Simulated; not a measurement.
# Cd4GaNi, a composed functional: a self-consistent calculation at fixed positions

Program: an electronic-structure code (development build), plane waves with its own PAW datasets. The cell is a known structure type with other elements put in, at an estimated volume. It was generated, and needn't be a real material.

## Input

Lengths are in Å, energies in eV and positions fractional. Keys for the starting density, mixing and convergence are left out.

```yaml
crystal:
  lattice:
    - [0.0, 5.155161, 0.0]
    - [5.155161, 0.0, 0.0]
    - [2.57758, 2.57758, -4.840173]
  atoms:
    - { symbol: Cd, position: [0.63705, 0.62495, 0.24778] }
    - { symbol: Cd, position: [0.37505, 0.88483, 0.75222] }
    - { symbol: Cd, position: [0.11517, 0.12727, 0.24778] }
    - { symbol: Cd, position: [0.87273, 0.36295, 0.75222] }
    - { symbol: Ga, position: [0.75, 0.25, 0.5] }
    - { symbol: Ni, position: [0.5, 0.5, 0.0] }
kpoints:
  mp_grid: { grid: [4, 4, 4], shift: [0.0, 0.0, 0.5] }
magnetization:
  spin_polarized: false
scf:
  occupations: { method: gaussian, width: 0.2429 }
  lower_state_search: "off"
hamiltonian:
  pseudopotentials: { kind: paw }
  xc: { exchange: r2scan, correlation: pbe }
basis:
  ecutwfc: 500
```

## Result

- Free energy: -42697.1168 eV per cell, -7116.1861 eV per atom (its zero depends on the PAW datasets)
- Energy extrapolated to zero smearing: -42697.0897 eV per cell
- Valence electrons: 111
- k-points at the start of the run: 12
- Spin: not polarised

Electrons near each atom are the smooth valence density's integral over a sphere (radii in Å: Cd 1.40, Ga 1.40, Ni 1.38). The spheres may overlap, only waves up to 11 Å⁻¹ are summed, and the values aren't ionic charges.

| Atom | Electrons |
|---|---|
| Cd 1 | 19.07 |
| Cd 2 | 19.07 |
| Cd 3 | 19.07 |
| Cd 4 | 19.07 |
| Ga 5 | 13.38 |
| Ni 6 | 18.37 |

Long-wave Fourier components of the smooth valence density, as its integral over the cell times exp(-iG·r), in electrons:

| h k l | d, Å | Re | Im |
|---|---|---|---|
| 0 0 1 | 4.840 | 5.93 | 0.00 |
| 0 1 1 | 4.550 | -14.5 | 12.7 |
| 1 0 1 | 4.550 | -14.5 | -12.7 |
| 0 1 0 | 4.550 | -14.5 | -12.7 |
| 1 0 0 | 4.550 | -14.5 | 12.7 |
| 1 -1 0 | 3.645 | 4.83 | 0.00 |
| 1 1 1 | 3.645 | 4.83 | 0.00 |
| 1 1 0 | 2.912 | 22.4 | -52.5 |
| 1 -1 1 | 2.912 | 22.4 | -52.5 |
| 1 -1 -1 | 2.912 | 22.4 | 52.5 |
| 1 1 2 | 2.912 | 22.4 | 52.5 |
| 0 1 2 | 2.735 | -14.1 | -7.23 |
| 0 1 -1 | 2.735 | -14.1 | 7.23 |
| 1 0 2 | 2.735 | -14.1 | 7.23 |

This state isn't known to be the ground state.
